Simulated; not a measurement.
# Pb3Ca, HSE06: a self-consistent calculation at fixed positions

Program: an electronic-structure code (development build), plane waves with its own PAW datasets. The cell is a crystal's, with a point defect. It was generated, and needn't be a real material.

## Input

Lengths are in Å, energies in eV and positions fractional. Keys for the starting density, mixing and convergence are left out.

```yaml
crystal:
  lattice:
    - [4.816456, 0.02668, -0.035554]
    - [0.02668, 4.829829, -0.039997]
    - [-0.035554, -0.039997, 4.767901]
  atoms:
    - { symbol: Pb, position: [0.990037, 0.017227, 0.950226] }
    - { symbol: Pb, position: [0.003732, 0.542042, 0.599781] }
    - { symbol: Pb, position: [0.488077, 0.982368, 0.549374] }
    - { symbol: Ca, position: [0.554623, 0.548277, 0.97085] }
kpoints:
  mp_grid: { grid: [2, 2, 2], shift: [0, 0, 0] }
magnetization:
  spin_polarized: false
scf:
  occupations: { method: fermi_dirac, width: 0.0932 }
hamiltonian:
  pseudopotentials: { kind: paw }
  xc: hse06
basis:
  ecutwfc: 420
```

## Result

The hybrid ran on the mesh above. Its free energy and density were then corrected to a 4×4×4 mesh, by adding the change that a PBE run showed between the two meshes.

- Free energy: -37547.5441 eV per cell, -9386.8860 eV per atom (its zero depends on the PAW datasets)
- Valence electrons: 52
- k-points at the start of the run: 8
- Spin: not polarised

Electrons near each atom are the smooth valence density's integral over a sphere (radii in Å: Pb 1.40, Ca 1.40). The spheres may overlap, only waves up to 11 Å⁻¹ are summed, and the values aren't ionic charges.

| Atom | Electrons |
|---|---|
| Pb 1 | 12.17 |
| Pb 2 | 12.20 |
| Pb 3 | 12.12 |
| Ca 4 | 8.53 |

Long-wave Fourier components of the smooth valence density, as its integral over the cell times exp(-iG·r), in electrons:

| h k l | d, Å | Re | Im |
|---|---|---|---|
| 0 1 0 | 4.829 | 3.71 | 5.09 |
| 1 0 0 | 4.816 | 3.59 | 2.18 |
| 0 0 1 | 4.767 | -1.25 | 14.1 |
| 1 1 0 | 3.429 | -3.18 | -3.28 |
| 0 1 -1 | 3.421 | 2.60 | -0.96 |
| 1 0 -1 | 3.413 | 3.86 | -0.57 |
| 1 -1 0 | 3.392 | -2.25 | -0.52 |
| 0 1 1 | 3.365 | -0.74 | -2.48 |
| 1 0 1 | 3.363 | 3.28 | 7.12 |
| 1 1 -1 | 2.813 | 22.7 | -0.70 |
| 1 -1 1 | 2.765 | 23.9 | -0.96 |
| 1 -1 -1 | 2.762 | 22.8 | 4.92 |
| 1 1 1 | 2.755 | 22.1 | -6.75 |
| 0 2 0 | 2.415 | 19.8 | -5.51 |

This state isn't known to be the ground state.
